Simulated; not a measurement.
# Ni2P2Tm, PBE: a self-consistent calculation at fixed positions

Program: an electronic-structure code (development build), plane waves with its own PAW datasets. The cell is a slab in vacuum. It was generated, and needn't be a real material.

## Input

Lengths are in Å, energies in eV and positions fractional. Keys for the starting density, mixing and convergence are left out.

```yaml
crystal:
  lattice:
    - [3.727006, 0.0, 0.0]
    - [0.009061, 3.756549, 0.0]
    - [0.0, 0.0, 12.639118]
  atoms:
    - { symbol: Ni, position: [0.80222, 0.255234, 0.291454] }
    - { symbol: Ni, position: [0.344096, 0.772566, 0.315447] }
    - { symbol: P, position: [0.298762, 0.272019, 0.227892] }
    - { symbol: P, position: [0.349458, 0.256356, 0.047782] }
    - { symbol: Tm, position: [0.802516, 0.825523, 0.138128] }
kpoints:
  mp_grid: { grid: [5, 5, 1], shift: [0.5, 0.5, 0.0] }
magnetization:
  spin_polarized: false
scf:
  occupations: { method: fermi_dirac }
  lower_state_search: "off"
hamiltonian:
  pseudopotentials: { kind: paw }
  xc: pbe
basis:
  ecutwfc: 420
```

## Result

- Free energy: -26103.2046 eV per cell, -5220.6409 eV per atom (its zero depends on the PAW datasets)
- Energy extrapolated to zero smearing: -26102.9866 eV per cell
- Valence electrons: 69
- k-points at the start of the run: 13
- Spin: not polarised

Electrons near each atom are the smooth valence density's integral over a sphere (radii in Å: Ni 1.38, P 1.39, Tm 1.40). The spheres may overlap, only waves up to 11 Å⁻¹ are summed, and the values aren't ionic charges.

| Atom | Electrons |
|---|---|
| Ni 1 | 18.31 |
| Ni 2 | 17.82 |
| P 3 | 5.80 |
| P 4 | 4.51 |
| Tm 5 | 21.13 |

Long-wave Fourier components of the smooth valence density, as its integral over the cell times exp(-iG·r), in electrons:

| h k l | d, Å | Re | Im |
|---|---|---|---|
| 0 0 1 | 12.639 | 8.03 | -56.4 |
| 0 0 2 | 6.320 | -29.9 | -3.18 |
| 0 0 3 | 4.213 | 10.2 | 7.10 |
| 0 1 0 | 3.756 | 9.27 | 10.3 |
| 1 0 0 | 3.727 | -0.06 | 13.9 |
| 0 1 1 | 3.601 | 12.0 | -1.96 |
| 0 1 -1 | 3.601 | -3.49 | 12.4 |
| 1 0 1 | 3.575 | 16.1 | 9.39 |
| 1 0 -1 | 3.575 | -7.74 | 9.77 |
| 0 1 2 | 3.229 | 7.38 | -5.58 |
| 0 1 -2 | 3.229 | -11.4 | 6.58 |
| 1 0 2 | 3.210 | 15.8 | -13.5 |
| 1 0 -2 | 3.210 | -15.6 | 2.11 |
| 0 0 4 | 3.160 | -6.76 | -21.6 |

This state isn't known to be the ground state.
